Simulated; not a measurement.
# N2Zn2Li2Ga4Pr2, a composed functional: a self-consistent calculation at fixed positions

Program: an electronic-structure code (development build), plane waves with its own PAW datasets. The cell is a stack of two films. It was generated, and needn't be a real material.

## Input

Lengths are in Å, energies in eV and positions fractional. Keys for the starting density, mixing and convergence are left out.

```yaml
crystal:
  lattice:
    - [3.862989, 0.003611, -0.011504]
    - [-1.934621, -3.360164, -0.045637]
    - [-0.046422, 0.239446, 15.69053]
  atoms:
    - { symbol: "N", position: [0.410004, 0.64061, 0.067678] }
    - { symbol: "N", position: [0.047447, 0.922102, 0.214013] }
    - { symbol: Zn, position: [0.705753, 0.243559, 0.031231] }
    - { symbol: Zn, position: [0.3396, 0.598931, 0.180621] }
    - { symbol: Li, position: [0.073897, 0.95575, 0.105643] }
    - { symbol: Li, position: [0.721658, 0.268205, 0.243317] }
    - { symbol: Ga, position: [0.120855, 0.960725, 0.403086] }
    - { symbol: Ga, position: [0.085927, 0.005624, 0.737579] }
    - { symbol: Ga, position: [0.766175, 0.328057, 0.401872] }
    - { symbol: Ga, position: [0.772111, 0.291111, 0.73731] }
    - { symbol: Pr, position: [0.430371, 0.624812, 0.576566] }
    - { symbol: Pr, position: [0.407334, 0.605485, 0.90778] }
kpoints:
  mp_grid: { grid: [5, 5, 2], shift: [0.0, 0.0, 0.5] }
magnetization:
  spin_polarized: false
scf:
  occupations: { method: fermi_dirac }
  lower_state_search: "off"
hamiltonian:
  pseudopotentials: { kind: paw }
  xc:
    exchange: { pbe: { weight: 1.0, kappa: 1.232, mu: 0.1418 } }
    correlation: pbesol
basis:
  ecutwfc: 420
```

## Result

- Free energy: -36494.1916 eV per cell, -3041.1826 eV per atom (its zero depends on the PAW datasets)
- Energy extrapolated to zero smearing: -36493.7161 eV per cell
- Valence electrons: 118
- k-points at the start of the run: 25
- Spin: not polarised

Electrons near each atom are the smooth valence density's integral over a sphere (radii in Å: N 1.02, Zn 1.40, Li 1.40, Ga 1.40, Pr 1.40). The spheres may overlap, only waves up to 11 Å⁻¹ are summed, and the values aren't ionic charges.

| Atom | Electrons |
|---|---|
| N 1 | 4.83 |
| N 2 | 4.65 |
| Zn 3 | 11.38 |
| Zn 4 | 11.87 |
| Li 5 | 4.01 |
| Li 6 | 3.03 |
| Ga 7 | 12.47 |
| Ga 8 | 12.65 |
| Ga 9 | 12.56 |
| Ga 10 | 12.65 |
| Pr 11 | 10.32 |
| Pr 12 | 10.42 |

Long-wave Fourier components of the smooth valence density, as its integral over the cell times exp(-iG·r), in electrons:

| h k l | d, Å | Re | Im |
|---|---|---|---|
| 0 0 1 | 15.685 | 1.03 | -1.13 |
| 0 0 2 | 7.842 | -5.02 | -1.20 |
| 0 0 3 | 5.228 | 4.37 | -28.7 |
| 0 0 4 | 3.921 | 3.28 | 19.3 |
| 0 1 0 | 3.357 | -1.90 | -7.83 |
| 1 -1 0 | 3.351 | -7.16 | 0.41 |
| 1 0 0 | 3.345 | 1.08 | 0.34 |
| 0 1 -1 | 3.304 | -13.4 | -0.96 |
| 1 0 -1 | 3.285 | -6.24 | -2.04 |
| 1 -1 1 | 3.284 | -5.51 | 16.6 |
| 1 -1 -1 | 3.271 | -1.82 | 9.66 |
| 0 1 1 | 3.263 | -1.07 | 4.76 |
| 1 0 1 | 3.258 | -16.9 | 0.56 |
| 0 0 5 | 3.137 | 21.9 | 12.9 |

This state isn't known to be the ground state.
